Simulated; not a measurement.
# Ag2Bi4, r2SCAN: a self-consistent calculation at fixed positions

Program: an electronic-structure code (development build), plane waves with its own PAW datasets. The cell is a known structure type with other elements put in, at an estimated volume, with no exact symmetry. It was generated, and needn't be a real material.

## Input

Lengths are in Å, energies in eV and positions fractional. Keys for the starting density, mixing and convergence are left out.

```yaml
crystal:
  lattice:
    - [4.45687699, 0.00491249, -0.0042309]
    - [2.2187804, -8.73904736, -0.00174709]
    - [0.0041918, 0.00018543, -4.43129415]
  atoms:
    - { symbol: Ag, position: [0.064093, 0.77717, 0.750498] }
    - { symbol: Ag, position: [0.888219, 0.218887, 0.248734] }
    - { symbol: Bi, position: [0.752925, 0.505295, 0.762529] }
    - { symbol: Bi, position: [0.24613, 0.5274, 0.237195] }
    - { symbol: Bi, position: [0.426462, 0.126599, 0.735167] }
    - { symbol: Bi, position: [0.570768, 0.897878, 0.238674] }
kpoints:
  mp_grid: { grid: [4, 2, 4], shift: [0.0, 0.0, 0.5] }
magnetization:
  spin_polarized: false
scf:
  occupations: { method: fermi_dirac }
  lower_state_search: "off"
hamiltonian:
  pseudopotentials: { kind: paw }
  xc: r2scan
basis:
  ecutwfc: 500
```

## Result

- Free energy: -64850.1368 eV per cell, -10808.3561 eV per atom (its zero depends on the PAW datasets)
- Energy extrapolated to zero smearing: -64850.0863 eV per cell
- Valence electrons: 98
- k-points at the start of the run: 16
- Spin: not polarised

Electrons near each atom are the smooth valence density's integral over a sphere (radii in Å: Ag 1.40, Bi 1.40). The spheres may overlap, only waves up to 11 Å⁻¹ are summed, and the values aren't ionic charges.

| Atom | Electrons |
|---|---|
| Ag 1 | 17.93 |
| Ag 2 | 17.89 |
| Bi 3 | 12.83 |
| Bi 4 | 12.83 |
| Bi 5 | 12.81 |
| Bi 6 | 12.80 |

Long-wave Fourier components of the smooth valence density, as its integral over the cell times exp(-iG·r), in electrons:

| h k l | d, Å | Re | Im |
|---|---|---|---|
| 0 1 0 | 8.742 | -0.06 | 1.29 |
| 0 0 1 | 4.431 | 1.67 | -0.01 |
| 0 2 0 | 4.371 | -5.24 | -5.52 |
| 1 0 0 | 4.321 | 7.22 | 3.77 |
| 1 1 0 | 4.316 | 0.89 | 4.64 |
| 0 1 -1 | 3.953 | 12.9 | 2.75 |
| 0 1 1 | 3.952 | -16.2 | -0.34 |
| 1 -1 0 | 3.544 | -18.9 | -2.18 |
| 1 2 0 | 3.537 | -29.0 | -1.08 |
| 0 2 -1 | 3.112 | -3.22 | 3.30 |
| 0 2 1 | 3.112 | 5.85 | -1.22 |
| 1 0 1 | 3.096 | 4.55 | 2.67 |
| 1 1 1 | 3.095 | -6.72 | -4.82 |
| 1 0 -1 | 3.091 | -3.95 | -1.43 |

This state isn't known to be the ground state.
